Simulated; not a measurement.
# In2Br6, r2SCAN: a self-consistent calculation at fixed positions

Program: an electronic-structure code (development build), plane waves with its own PAW datasets. The cell matches entry 1539511 of the Crystallography Open Database, at 1.006 times its volume per atom.

## Input

Lengths are in Å, energies in eV and positions fractional. Keys for the starting density, mixing and convergence are left out.

```yaml
crystal:
  lattice:
    - [6.659049, 0.0, 0.0]
    - [3.329524, -5.831928, 0.0]
    - [2.162638, 0.0, -6.284315]
  atoms:
    - { symbol: In, position: [0.1666, 0.6668, 0.0] }
    - { symbol: In, position: [0.8334, 0.3332, 0.0] }
    - { symbol: Br, position: [0.2309, 0.0, 0.7538] }
    - { symbol: Br, position: [0.7691, 0.0, 0.2462] }
    - { symbol: Br, position: [0.928, 0.6508, 0.7579] }
    - { symbol: Br, position: [0.4212, 0.6508, 0.2421] }
    - { symbol: Br, position: [0.072, 0.3492, 0.2421] }
    - { symbol: Br, position: [0.5788, 0.3492, 0.7579] }
kpoints:
  mp_grid: { grid: [3, 3, 3], shift: [0.0, 0.0, 0.0] }
magnetization:
  spin_polarized: false
scf:
  occupations: { method: gaussian, width: 0.1968 }
  lower_state_search: "off"
hamiltonian:
  pseudopotentials: { kind: paw }
  xc: r2scan
basis:
  ecutwfc: 500
```

## Result

- Free energy: -27988.8900 eV per cell, -3498.6113 eV per atom (its zero depends on the PAW datasets)
- Energy extrapolated to zero smearing: -27988.8900 eV per cell
- Valence electrons: 68
- k-points at the start of the run: 10
- Spin: not polarised

Electrons near each atom are the smooth valence density's integral over a sphere (radii in Å: In 1.40, Br 1.40). The spheres may overlap, only waves up to 11 Å⁻¹ are summed, and the values aren't ionic charges.

| Atom | Electrons |
|---|---|
| In 1 | 11.34 |
| In 2 | 11.34 |
| Br 3 | 6.11 |
| Br 4 | 6.11 |
| Br 5 | 6.12 |
| Br 6 | 6.12 |
| Br 7 | 6.12 |
| Br 8 | 6.12 |

Long-wave Fourier components of the smooth valence density, as its integral over the cell times exp(-iG·r), in electrons:

| h k l | d, Å | Re | Im |
|---|---|---|---|
| 0 0 1 | 6.284 | 23.5 | 0.00 |
| 0 1 0 | 5.832 | -12.5 | 0.00 |
| 1 0 0 | 5.541 | 12.0 | 0.00 |
| 1 1 0 | 5.541 | 12.0 | 0.00 |
| 1 0 1 | 4.912 | 10.9 | 0.00 |
| 1 1 1 | 4.912 | 10.9 | 0.00 |
| 0 1 1 | 4.275 | -9.68 | 0.00 |
| 0 1 -1 | 4.275 | -9.68 | 0.00 |
| 1 0 -1 | 3.668 | 7.98 | 0.00 |
| 1 1 -1 | 3.668 | 7.98 | 0.00 |
| 1 -1 0 | 3.308 | -15.6 | 0.00 |
| 1 2 0 | 3.308 | -15.6 | 0.00 |
| 2 1 1 | 3.274 | 16.2 | 0.00 |
| 1 -1 1 | 3.158 | 2.97 | 0.00 |

This state isn't known to be the ground state.
